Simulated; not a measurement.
# Ru2Si2La, HSE06: a self-consistent calculation at fixed positions

Program: an electronic-structure code (development build), plane waves with its own PAW datasets. The cell is a known structure type with other elements put in, at an estimated volume. It was generated, and needn't be a real material.

## Input

Lengths are in Å, energies in eV and positions fractional. Keys for the starting density, mixing and convergence are left out.

```yaml
crystal:
  lattice:
    - [0.0, 4.302252, 0.0]
    - [4.302252, 0.0, 0.0]
    - [2.151126, 2.151126, -4.976898]
  atoms:
    - { symbol: Ru, position: [0.75, 0.25, 0.5] }
    - { symbol: Ru, position: [0.25, 0.75, 0.5] }
    - { symbol: Si, position: [0.375, 0.375, 0.25] }
    - { symbol: Si, position: [0.625, 0.625, 0.75] }
    - { symbol: La, position: [0.0, 0.0, 0.0] }
kpoints:
  mp_grid: { grid: [3, 3, 2], shift: [0, 0, 0] }
magnetization:
  spin_polarized: false
scf:
  occupations: { method: fermi_dirac }
hamiltonian:
  pseudopotentials: { kind: paw }
  xc: hse06
basis:
  ecutwfc: 420
```

## Result

The hybrid ran on the mesh above. Its free energy and density were then corrected to a 5×5×4 mesh, by adding the change that a PBE run showed between the two meshes.

- Free energy: -19292.4042 eV per cell, -3858.4808 eV per atom (its zero depends on the PAW datasets)
- Valence electrons: 51
- k-points at the start of the run: 8
- Spin: not polarised

Electrons near each atom are the smooth valence density's integral over a sphere (radii in Å: Ru 1.40, Si 1.40, La 1.40). The spheres may overlap, only waves up to 11 Å⁻¹ are summed, and the values aren't ionic charges.

| Atom | Electrons |
|---|---|
| Ru 1 | 15.26 |
| Ru 2 | 15.26 |
| Si 3 | 3.67 |
| Si 4 | 3.67 |
| La 5 | 8.15 |

Long-wave Fourier components of the smooth valence density, as its integral over the cell times exp(-iG·r), in electrons:

| h k l | d, Å | Re | Im |
|---|---|---|---|
| 0 0 1 | 4.977 | -19.3 | 0.00 |
| 0 1 0 | 3.949 | 3.14 | 0.00 |
| 0 1 1 | 3.949 | 3.14 | 0.00 |
| 1 0 0 | 3.949 | 3.14 | 0.00 |
| 1 0 1 | 3.949 | 3.14 | 0.00 |
| 1 1 1 | 3.042 | -13.3 | 0.00 |
| 1 -1 0 | 3.042 | -13.3 | 0.00 |
| 0 1 2 | 2.627 | 4.00 | 0.00 |
| 0 1 -1 | 2.627 | 4.01 | 0.00 |
| 1 0 2 | 2.627 | 4.00 | 0.00 |
| 1 0 -1 | 2.627 | 4.01 | 0.00 |
| 1 1 0 | 2.596 | 19.6 | 0.00 |
| 1 1 2 | 2.596 | 19.5 | 0.00 |
| 1 -1 1 | 2.596 | 19.5 | 0.00 |

This state isn't known to be the ground state.
